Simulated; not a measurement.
# H4Co4Li2Ga4Pd2, RPBE: a self-consistent calculation at fixed positions

Program: an electronic-structure code (development build), plane waves with its own PAW datasets. The cell is a stack of two films. It was generated, and needn't be a real material.

## Input

Lengths are in Å, energies in eV and positions fractional. Keys for the starting density, mixing and convergence are left out.

```yaml
crystal:
  lattice:
    - [3.642445, 0.024196, 0.008211]
    - [1.788294, -3.183591, 0.015039]
    - [0.038089, -0.057365, 16.874868]
  atoms:
    - { symbol: H, position: [0.496974, 0.442657, 0.021295] }
    - { symbol: H, position: [0.840162, 0.810129, 0.136924] }
    - { symbol: H, position: [0.143201, 0.238063, 0.243668] }
    - { symbol: H, position: [0.423696, 0.679022, 0.345783] }
    - { symbol: Co, position: [0.150672, 0.150205, 0.082559] }
    - { symbol: Co, position: [0.48139, 0.53692, 0.186169] }
    - { symbol: Co, position: [0.790243, 0.934382, 0.294864] }
    - { symbol: Co, position: [0.073593, 0.369377, 0.397052] }
    - { symbol: Li, position: [0.783548, 0.708154, 0.686833] }
    - { symbol: Li, position: [0.118499, 0.003363, 0.954285] }
    - { symbol: Ga, position: [0.812495, 0.692166, 0.475484] }
    - { symbol: Ga, position: [0.179728, 0.995771, 0.752007] }
    - { symbol: Ga, position: [0.479009, 0.346854, 0.607348] }
    - { symbol: Ga, position: [0.796358, 0.670171, 0.886758] }
    - { symbol: Pd, position: [0.164881, 0.026987, 0.542824] }
    - { symbol: Pd, position: [0.472555, 0.341062, 0.811141] }
kpoints:
  mp_grid: { grid: [6, 6, 1], shift: [0.5, 0.0, 0.0] }
magnetization:
  spin_polarized: false
scf:
  occupations: { method: gaussian, width: 0.0315 }
  lower_state_search: "off"
hamiltonian:
  pseudopotentials: { kind: paw }
  xc: rpbe
basis:
  ecutwfc: 420
```

## Result

- Free energy: -50101.2215 eV per cell, -3131.3263 eV per atom (its zero depends on the PAW datasets)
- Energy extrapolated to zero smearing: -50101.2135 eV per cell
- Valence electrons: 166
- k-points at the start of the run: 18
- Spin: not polarised

Electrons near each atom are the smooth valence density's integral over a sphere (radii in Å: H 0.66, Co 1.39, Li 1.40, Ga 1.40, Pd 1.40). The spheres may overlap, only waves up to 11 Å⁻¹ are summed, and the values aren't ionic charges.

| Atom | Electrons |
|---|---|
| H 1 | 0.53 |
| H 2 | 0.52 |
| H 3 | 0.51 |
| H 4 | 0.51 |
| Co 5 | 16.06 |
| Co 6 | 16.10 |
| Co 7 | 16.17 |
| Co 8 | 17.43 |
| Li 9 | 3.31 |
| Li 10 | 3.05 |
| Ga 11 | 13.99 |
| Ga 12 | 12.58 |
| Ga 13 | 12.42 |
| Ga 14 | 12.25 |
| Pd 15 | 17.80 |
| Pd 16 | 17.78 |

Long-wave Fourier components of the smooth valence density, as its integral over the cell times exp(-iG·r), in electrons:

| h k l | d, Å | Re | Im |
|---|---|---|---|
| 0 0 1 | 16.874 | -17.4 | -0.90 |
| 0 0 2 | 8.437 | -6.14 | 5.11 |
| 0 0 3 | 5.625 | -29.4 | -4.89 |
| 0 0 4 | 4.219 | -5.73 | -22.6 |
| 0 0 5 | 3.375 | 3.04 | 3.90 |
| 0 1 0 | 3.195 | 0.27 | -12.5 |
| 1 0 0 | 3.188 | 6.12 | -9.59 |
| 0 1 1 | 3.143 | 3.31 | 1.57 |
| 1 1 0 | 3.141 | -6.64 | -8.85 |
| 0 1 -1 | 3.136 | -8.52 | -3.72 |
| 1 0 1 | 3.132 | -2.56 | -13.1 |
| 1 0 -1 | 3.132 | -21.8 | 9.73 |
| 1 1 1 | 3.092 | 9.77 | 1.43 |
| 1 1 -1 | 3.084 | 11.1 | -10.9 |

This state isn't known to be the ground state.
